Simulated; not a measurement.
# Ca2H2I2, r2SCAN: a self-consistent calculation at fixed positions

Program: an electronic-structure code (development build), plane waves with its own PAW datasets. The cell is strained, with displaced atoms. It was generated, and needn't be a real material.

## Input

Lengths are in Å, energies in eV and positions fractional. Keys for the starting density, mixing and convergence are left out.

```yaml
crystal:
  lattice:
    - [3.928999, -0.033861, -0.141829]
    - [-0.033861, 3.891338, -0.037408]
    - [-0.311495, -0.082158, 8.728065]
  atoms:
    - { symbol: Ca, position: [0.932408, 0.531455, 0.180371] }
    - { symbol: Ca, position: [0.504008, 0.039888, 0.863072] }
    - { symbol: H, position: [0.972679, 0.012738, 0.031698] }
    - { symbol: H, position: [0.573667, 0.496995, 0.003255] }
    - { symbol: I, position: [0.012266, 0.506796, 0.685849] }
    - { symbol: I, position: [0.475778, 0.012209, 0.313084] }
kpoints:
  mp_grid: { grid: [5, 5, 2], shift: [0.5, 0.0, 0.5] }
magnetization:
  spin_polarized: false
scf:
  occupations: { method: gaussian, width: 0.0452 }
  lower_state_search: "off"
hamiltonian:
  pseudopotentials: { kind: paw }
  xc: r2scan
basis:
  ecutwfc: 500
```

## Result

- Free energy: -18738.1795 eV per cell, -3123.0299 eV per atom (its zero depends on the PAW datasets)
- Energy extrapolated to zero smearing: -18738.1795 eV per cell
- Valence electrons: 56
- k-points at the start of the run: 25
- Spin: not polarised

Electrons near each atom are the smooth valence density's integral over a sphere (radii in Å: Ca 1.40, H 0.66, I 1.40). The spheres may overlap, only waves up to 11 Å⁻¹ are summed, and the values aren't ionic charges.

| Atom | Electrons |
|---|---|
| Ca 1 | 8.55 |
| Ca 2 | 8.42 |
| H 3 | 0.66 |
| H 4 | 0.69 |
| I 5 | 15.20 |
| I 6 | 15.26 |

Long-wave Fourier components of the smooth valence density, as its integral over the cell times exp(-iG·r), in electrons:

| h k l | d, Å | Re | Im |
|---|---|---|---|
| 0 0 1 | 8.710 | -0.57 | -1.58 |
| 0 0 2 | 4.355 | -21.9 | 1.00 |
| 1 0 0 | 3.921 | -0.40 | 0.75 |
| 0 1 0 | 3.890 | -0.14 | -0.85 |
| 1 0 -1 | 3.676 | -3.32 | -8.37 |
| 0 1 -1 | 3.579 | 0.35 | 10.8 |
| 0 1 1 | 3.526 | 2.43 | -11.6 |
| 1 0 1 | 3.483 | -0.20 | 13.7 |
| 1 0 -2 | 3.024 | -4.71 | 25.0 |
| 0 1 -2 | 2.930 | -0.48 | -23.7 |
| 0 0 3 | 2.903 | 9.78 | 4.05 |
| 0 1 2 | 2.873 | 5.42 | 22.6 |
| 1 0 2 | 2.815 | -0.16 | -22.2 |
| 1 -1 0 | 2.787 | -26.6 | -6.23 |

This state isn't known to be the ground state.
